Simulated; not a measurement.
# PdBi2, PBE0: a self-consistent calculation at fixed positions

Program: an electronic-structure code (development build), plane waves with its own PAW datasets. The cell is strained, with displaced atoms. It was generated, and needn't be a real material.

## Input

Lengths are in Å, energies in eV and positions fractional. Keys for the starting density, mixing and convergence are left out.

```yaml
crystal:
  lattice:
    - [0.001512, 3.365449, -0.026379]
    - [3.348513, 0.001512, -0.015315]
    - [1.704584, 1.734415, -6.387104]
  atoms:
    - { symbol: Pd, position: [0.994611, 0.981722, 0.027743], spin: 1.0 }
    - { symbol: Bi, position: [0.378858, 0.409809, 0.269968] }
    - { symbol: Bi, position: [0.638809, 0.64285, 0.727201] }
kpoints:
  mp_grid: { grid: [3, 3, 2], shift: [0, 0, 0] }
magnetization:
  spin_polarized: true
scf:
  occupations: { method: fermi_dirac, width: 0.1096 }
hamiltonian:
  pseudopotentials: { kind: paw }
  xc: pbe0
basis:
  ecutwfc: 420
```

## Result

The hybrid ran on the mesh above. Its free energy and density were then corrected to a 6×6×3 mesh, by adding the change that a PBE run showed between the two meshes.

- Free energy: -31769.8878 eV per cell, -10589.9626 eV per atom (its zero depends on the PAW datasets)
- Valence electrons: 48
- k-points at the start of the run: 10
- Spin: collinear
- Total spin moment of the cell: about -0.1 μB

Electrons near each atom are the smooth valence density's integral over a sphere (radii in Å: Pd 1.40, Bi 1.40). The spheres may overlap, only waves up to 11 Å⁻¹ are summed, and the values aren't ionic charges. The spin moments are the program's own, from other spheres that don't overlap.

| Atom | Electrons | Spin moment, μB |
|---|---|---|
| Pd 1 | 17.38 | -0.04 |
| Bi 2 | 12.86 | -0.01 |
| Bi 3 | 12.76 | -0.01 |

Long-wave Fourier components of the smooth valence density, as its integral over the cell times exp(-iG·r), in electrons:

| h k l | d, Å | Re | Im |
|---|---|---|---|
| 0 0 1 | 6.365 | 12.6 | -2.85 |
| 1 0 1 | 3.266 | 1.55 | -1.23 |
| 0 1 1 | 3.246 | 2.92 | 0.78 |
| 1 0 0 | 3.241 | 0.77 | 1.05 |
| 0 1 0 | 3.231 | -0.14 | 3.50 |
| 0 0 2 | 3.183 | -4.66 | -4.48 |
| 1 0 2 | 2.657 | 21.6 | -3.72 |
| 0 1 2 | 2.640 | 22.1 | -4.20 |
| 0 1 -1 | 2.617 | 20.0 | 1.23 |
| 1 0 -1 | 2.617 | 21.0 | 1.47 |
| 1 1 1 | 2.374 | 20.6 | -2.64 |
| 1 -1 0 | 2.373 | 20.8 | 0.50 |
| 1 1 2 | 2.238 | 5.44 | -1.11 |
| 1 -1 1 | 2.227 | 7.73 | -2.26 |

This state isn't known to be the ground state.
